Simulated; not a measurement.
# In4, r2SCAN: a self-consistent calculation at fixed positions

Program: an electronic-structure code (development build), plane waves with its own PAW datasets. The cell is a slab in vacuum. It was generated, and needn't be a real material.

## Input

Lengths are in Å, energies in eV and positions fractional. Keys for the starting density, mixing and convergence are left out.

```yaml
crystal:
  lattice:
    - [3.657355, 0.0, 0.0]
    - [1.753231, 3.004308, 0.0]
    - [0.0, 0.0, 25.07126188]
  atoms:
    - { symbol: In, position: [0.291245, 0.345789, 0.33903359] }
    - { symbol: In, position: [0.150819, 0.500379, 0.5434142] }
    - { symbol: In, position: [0.545168, 0.803958, 0.43539544] }
    - { symbol: In, position: [0.424375, 0.941503, 0.66096641] }
kpoints:
  mp_grid: { grid: [6, 6, 1], shift: [0.0, 0.5, 0.0] }
magnetization:
  spin_polarized: false
scf:
  occupations: { method: fermi_dirac, width: 0.0256 }
  lower_state_search: "off"
hamiltonian:
  pseudopotentials: { kind: paw }
  xc: r2scan
efield:
  axis: 3
  dipole_correction: true
basis:
  ecutwfc: 500
```

## Result

- Free energy: -22446.4199 eV per cell, -5611.6050 eV per atom (its zero depends on the PAW datasets)
- Energy extrapolated to zero smearing: -22446.4182 eV per cell
- Valence electrons: 52
- k-points at the start of the run: 18
- Spin: not polarised

Electrons near each atom are the smooth valence density's integral over a sphere (radii in Å: In 1.40). The spheres may overlap, only waves up to 11 Å⁻¹ are summed, and the values aren't ionic charges.

| Atom | Electrons |
|---|---|
| In 1 | 11.33 |
| In 2 | 11.29 |
| In 3 | 11.36 |
| In 4 | 11.26 |

Long-wave Fourier components of the smooth valence density, as its integral over the cell times exp(-iG·r), in electrons:

| h k l | d, Å | Re | Im |
|---|---|---|---|
| 0 0 1 | 25.071 | -37.9 | -1.62 |
| 0 0 2 | 12.536 | 8.38 | 2.59 |
| 0 0 3 | 8.357 | 11.4 | -2.49 |
| 0 0 4 | 6.268 | -9.28 | 1.27 |
| 0 0 5 | 5.014 | -4.55 | 0.83 |
| 0 0 6 | 4.178 | 10.8 | -3.32 |
| 0 0 7 | 3.582 | -0.98 | 5.62 |
| 1 0 0 | 3.159 | -12.0 | -15.4 |
| 1 0 1 | 3.134 | 6.46 | 10.0 |
| 1 0 -1 | 3.134 | 8.08 | 10.0 |
| 0 0 8 | 3.134 | -16.0 | -7.23 |
| 1 1 0 | 3.089 | -19.2 | 0.12 |
| 1 1 1 | 3.066 | 19.4 | 0.16 |
| 1 1 -1 | 3.066 | 8.18 | -0.84 |

This state isn't known to be the ground state.
